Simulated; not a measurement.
# Bi2O4Br2Sr2, r2SCAN: a self-consistent calculation at fixed positions

Program: an electronic-structure code (development build), plane waves with its own PAW datasets. The cell is a known structure type with other elements put in, at an estimated volume, with no exact symmetry. It was generated, and needn't be a real material.

## Input

Lengths are in Å, energies in eV and positions fractional. Keys for the starting density, mixing and convergence are left out.

```yaml
crystal:
  lattice:
    - [5.55126262, -0.05594026, -0.00779716]
    - [2.83782524, -6.21695171, 0.03733669]
    - [0.00763275, 0.03630836, -5.40387588]
  atoms:
    - { symbol: Bi, position: [0.03312, 0.855858, 0.768012] }
    - { symbol: Bi, position: [0.917747, 0.175818, 0.252114] }
    - { symbol: O, position: [0.262331, 0.962106, 0.029841] }
    - { symbol: O, position: [0.736512, 0.003489, 0.519018] }
    - { symbol: O, position: [0.792547, 0.967431, 0.030528] }
    - { symbol: O, position: [0.243802, 0.02503, 0.502986] }
    - { symbol: Br, position: [0.720192, 0.494056, 0.732124] }
    - { symbol: Br, position: [0.251014, 0.495889, 0.25373] }
    - { symbol: Sr, position: [0.375326, 0.233142, 0.715861] }
    - { symbol: Sr, position: [0.610588, 0.775039, 0.29102] }
kpoints:
  mp_grid: { grid: [4, 3, 4], shift: [0.5, 0.0, 0.5] }
magnetization:
  spin_polarized: false
scf:
  occupations: { method: gaussian, width: 0.0289 }
  lower_state_search: "off"
hamiltonian:
  pseudopotentials: { kind: paw }
  xc: r2scan
basis:
  ecutwfc: 500
```

## Result

- Free energy: -39800.4407 eV per cell, -3980.0441 eV per atom (its zero depends on the PAW datasets)
- Energy extrapolated to zero smearing: -39800.4407 eV per cell
- Valence electrons: 88
- k-points at the start of the run: 24
- Spin: not polarised

Electrons near each atom are the smooth valence density's integral over a sphere (radii in Å: Bi 1.40, O 0.95, Br 1.40, Sr 1.40). The spheres may overlap, only waves up to 11 Å⁻¹ are summed, and the values aren't ionic charges.

| Atom | Electrons |
|---|---|
| Bi 1 | 13.26 |
| Bi 2 | 12.82 |
| O 3 | 5.72 |
| O 4 | 5.82 |
| O 5 | 5.88 |
| O 6 | 5.77 |
| Br 7 | 6.19 |
| Br 8 | 6.19 |
| Sr 9 | 8.27 |
| Sr 10 | 8.24 |

Long-wave Fourier components of the smooth valence density, as the integral over the cell of the density times exp(-iG·r), in electrons:

| h k l | d, Å | Re | Im |
|---|---|---|---|
| 0 1 0 | 6.188 | 26.4 | -0.17 |
| 0 0 1 | 5.404 | -3.26 | -1.37 |
| 1 1 0 | 5.103 | 8.51 | 1.00 |
| 1 0 0 | 5.027 | 10.1 | 2.35 |
| 0 1 -1 | 4.097 | 4.95 | 3.83 |
| 0 1 1 | 4.043 | -3.90 | 4.14 |
| 1 1 -1 | 3.715 | 16.0 | 1.44 |
| 1 1 1 | 3.705 | -6.53 | 1.23 |
| 1 0 1 | 3.696 | 10.1 | -0.48 |
| 1 0 -1 | 3.666 | -1.84 | -1.18 |
| 1 2 0 | 3.343 | 3.01 | 0.45 |
| 1 -1 0 | 3.279 | 10.6 | 0.92 |
| 0 2 0 | 3.094 | 7.29 | 4.65 |
| 1 2 -1 | 2.855 | 29.0 | 1.35 |

This state isn't known to be the ground state.
